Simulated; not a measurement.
# Dy2C4Ni2, PBE: a self-consistent calculation at fixed positions

Program: an electronic-structure code (development build), plane waves with its own PAW datasets. The cell matches entry 1540777 of the Crystallography Open Database, at 1.005 times its volume per atom.

## Input

Lengths are in Å, energies in eV and positions fractional. Keys for the starting density, mixing and convergence are left out.

```yaml
crystal:
  lattice:
    - [-3.5579888, -2.24878515, 3.01407328]
    - [0.0, 0.0, 6.02814656]
    - [-3.5579888, 2.24878515, 3.01407328]
  atoms:
    - { symbol: Dy, position: [0.0, 0.0, 0.0], spin: 5.0 }
    - { symbol: Dy, position: [0.5, 0.5, 0.5], spin: 5.0 }
    - { symbol: C, position: [0.096, 0.049, 0.404], spin: 0.0 }
    - { symbol: C, position: [0.596, 0.549, 0.904], spin: 0.0 }
    - { symbol: C, position: [0.404, 0.049, 0.096], spin: 0.0 }
    - { symbol: C, position: [0.904, 0.549, 0.596], spin: 0.0 }
    - { symbol: Ni, position: [0.25, 0.372, 0.25], spin: 2.0 }
    - { symbol: Ni, position: [0.75, 0.872, 0.75], spin: 2.0 }
kpoints:
  mp_grid: { grid: [5, 4, 5], shift: [0.0, 0.0, 0.0] }
magnetization:
  spin_polarized: true
scf:
  occupations: { method: fermi_dirac, width: 0.0614 }
hamiltonian:
  pseudopotentials: { kind: paw }
  xc: pbe
basis:
  ecutwfc: 420
```

## Result

- Free energy: -33896.2162 eV per cell, -4237.0270 eV per atom (its zero depends on the PAW datasets)
- Energy extrapolated to zero smearing: -33896.1367 eV per cell
- Valence electrons: 92
- k-points at the start of the run: 51 (the crystal's symmetry wasn't imposed)
- Spin: collinear
- Total spin moment of the cell: about 9.4 μB

Electrons near each atom are the smooth valence density's integral over a sphere (radii in Å: Dy 1.40, C 1.06, Ni 1.38). The spheres may overlap, only waves up to 11 Å⁻¹ are summed, and the values aren't ionic charges. The spin moments are the program's own, from other spheres that don't overlap.

| Atom | Electrons | Spin moment, μB |
|---|---|---|
| Dy 1 | 17.91 | 4.66 |
| Dy 2 | 17.91 | 4.66 |
| C 3 | 4.23 | -0.01 |
| C 4 | 4.23 | -0.01 |
| C 5 | 4.23 | -0.01 |
| C 6 | 4.23 | -0.01 |
| Ni 7 | 18.50 | 0.01 |
| Ni 8 | 18.50 | 0.01 |

Long-wave Fourier components of the smooth valence density, as its integral over the cell times exp(-iG·r), in electrons:

| h k l | d, Å | Re | Im |
|---|---|---|---|
| 1 1 0 | 3.605 | 5.29 | 14.5 |
| 0 1 1 | 3.605 | 5.29 | 14.5 |
| 1 0 1 | 3.558 | -12.0 | 0.00 |
| 1 2 1 | 3.014 | 18.5 | -21.9 |
| 0 1 -1 | 2.532 | 41.1 | -13.1 |
| 1 -1 0 | 2.532 | 41.1 | 13.1 |
| 2 1 1 | 2.532 | 41.1 | -13.1 |
| 1 1 2 | 2.532 | 41.1 | -13.1 |
| 0 2 0 | 2.300 | 24.5 | 19.5 |
| 2 2 2 | 2.300 | 24.5 | 19.5 |
| 1 0 -1 | 2.249 | 40.1 | 0.00 |
| 0 0 2 | 1.901 | -2.28 | 0.00 |
| 2 0 0 | 1.901 | -2.29 | 0.00 |
| 1 3 2 | 1.835 | 29.9 | 15.8 |

This state isn't known to be the ground state. An open f shell has many self-consistent states, and a run often ends in a higher one.
